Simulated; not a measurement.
# TaGa3, r2SCAN: a self-consistent calculation at fixed positions

Program: an electronic-structure code (development build), plane waves with its own PAW datasets. The cell matches entry 1522718 of the Crystallography Open Database, at 1.046 times its volume per atom.

## Input

Lengths are in Å, energies in eV and positions fractional. Keys for the starting density, mixing and convergence are left out.

```yaml
crystal:
  lattice:
    - [0.0, 3.853255, 0.0]
    - [3.853255, 0.0, 0.0]
    - [1.926628, 1.926628, -4.417641]
  atoms:
    - { symbol: Ta, position: [0.0, 0.0, 0.0] }
    - { symbol: Ga, position: [0.75, 0.25, 0.5] }
    - { symbol: Ga, position: [0.25, 0.75, 0.5] }
    - { symbol: Ga, position: [0.5, 0.5, 0.0] }
kpoints:
  mp_grid: { grid: [5, 5, 4], shift: [0.5, 0.5, 0.5] }
magnetization:
  spin_polarized: false
scf:
  occupations: { method: gaussian, width: 0.1228 }
  lower_state_search: "off"
hamiltonian:
  pseudopotentials: { kind: paw }
  xc: r2scan
basis:
  ecutwfc: 500
```

## Result

- Free energy: -21315.8880 eV per cell, -5328.9720 eV per atom (its zero depends on the PAW datasets)
- Energy extrapolated to zero smearing: -21315.8867 eV per cell
- Valence electrons: 52
- k-points at the start of the run: 30
- Spin: not polarised

Electrons near each atom are the smooth valence density's integral over a sphere (radii in Å: Ta 1.40, Ga 1.40). The spheres may overlap, only waves up to 11 Å⁻¹ are summed, and the values aren't ionic charges.

| Atom | Electrons |
|---|---|
| Ta 1 | 11.15 |
| Ga 2 | 12.15 |
| Ga 3 | 12.15 |
| Ga 4 | 12.24 |

Long-wave Fourier components of the smooth valence density, as its integral over the cell times exp(-iG·r), in electrons:

| h k l | d, Å | Re | Im |
|---|---|---|---|
| 0 0 1 | 4.418 | -1.52 | 0.00 |
| 0 1 0 | 3.532 | -2.04 | 0.00 |
| 0 1 1 | 3.532 | -2.04 | 0.00 |
| 1 0 0 | 3.532 | -2.04 | 0.00 |
| 1 0 1 | 3.532 | -2.04 | 0.00 |
| 1 1 1 | 2.725 | -2.80 | 0.00 |
| 1 -1 0 | 2.725 | -2.83 | 0.00 |
| 0 1 2 | 2.340 | -3.33 | 0.00 |
| 0 1 -1 | 2.340 | -3.32 | 0.00 |
| 1 0 2 | 2.340 | -3.33 | 0.00 |
| 1 0 -1 | 2.340 | -3.32 | 0.00 |
| 1 1 0 | 2.319 | 27.7 | 0.00 |
| 1 1 2 | 2.319 | 27.7 | 0.00 |
| 1 -1 1 | 2.319 | 27.7 | 0.00 |

This state isn't known to be the ground state.
